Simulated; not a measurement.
# H4Se2YN, a composed functional: a self-consistent calculation at fixed positions

Program: an electronic-structure code (development build), plane waves with its own PAW datasets. The cell is a stack of two films. It was generated, and needn't be a real material.

## Input

Lengths are in Å, energies in eV and positions fractional. Keys for the starting density, mixing and convergence are left out.

```yaml
crystal:
  lattice:
    - [3.877861, 0.02838, -0.034133]
    - [-1.963508, -3.344771, -0.006026]
    - [-0.097162, 0.075905, 10.824814]
  atoms:
    - { symbol: H, position: [0.006939, 0.932769, 0.089493] }
    - { symbol: H, position: [0.705608, 0.294871, 0.471963] }
    - { symbol: H, position: [0.320002, 0.58332, 0.289212] }
    - { symbol: H, position: [0.989967, 0.900021, 0.679371] }
    - { symbol: Se, position: [0.66499, 0.261488, 0.189627] }
    - { symbol: Se, position: [0.370196, 0.594452, 0.573708] }
    - { symbol: "Y", position: [0.554671, 0.542673, 0.853065] }
    - { symbol: "N", position: [0.860826, 0.218217, 0.947947] }
kpoints:
  mp_grid: { grid: [5, 5, 2], shift: [0.5, 0.5, 0.5] }
magnetization:
  spin_polarized: false
scf:
  occupations: { method: fermi_dirac, width: 0.037 }
  lower_state_search: "off"
hamiltonian:
  pseudopotentials: { kind: paw }
  xc: { exchange: slater, correlation: pbe }
basis:
  ecutwfc: 420
```

## Result

- Free energy: -14813.5535 eV per cell, -1851.6942 eV per atom (its zero depends on the PAW datasets)
- Energy extrapolated to zero smearing: -14813.5432 eV per cell
- Valence electrons: 52
- k-points at the start of the run: 25
- Spin: not polarised

Electrons near each atom are the smooth valence density's integral over a sphere (radii in Å: H 0.66, Se 1.40, Y 1.40, N 1.02). The spheres may overlap, only waves up to 11 Å⁻¹ are summed, and the values aren't ionic charges.

| Atom | Electrons |
|---|---|
| H 1 | 0.36 |
| H 2 | 0.37 |
| H 3 | 0.37 |
| H 4 | 0.44 |
| Se 5 | 14.49 |
| Se 6 | 14.59 |
| Y 7 | 8.78 |
| N 8 | 4.47 |

Long-wave Fourier components of the smooth valence density, as its integral over the cell times exp(-iG·r), in electrons:

| h k l | d, Å | Re | Im |
|---|---|---|---|
| 0 0 1 | 10.823 | 1.89 | 1.50 |
| 0 0 2 | 5.411 | -0.48 | -10.7 |
| 0 0 3 | 3.608 | -16.2 | 21.8 |
| 1 -1 0 | 3.373 | -3.49 | 7.01 |
| 0 1 0 | 3.330 | -14.8 | -6.69 |
| 1 0 0 | 3.329 | -16.0 | 6.30 |
| 1 -1 -1 | 3.228 | 7.75 | -23.2 |
| 1 -1 1 | 3.212 | -14.0 | 3.62 |
| 1 0 -1 | 3.202 | -5.57 | 15.2 |
| 0 1 -1 | 3.196 | 19.1 | -4.83 |
| 0 1 1 | 3.170 | -7.26 | -18.3 |
| 1 0 1 | 3.162 | 13.8 | 12.9 |
| 1 -1 -2 | 2.873 | 1.32 | 4.76 |
| 1 0 -2 | 2.864 | 5.37 | -14.1 |

This state isn't known to be the ground state.
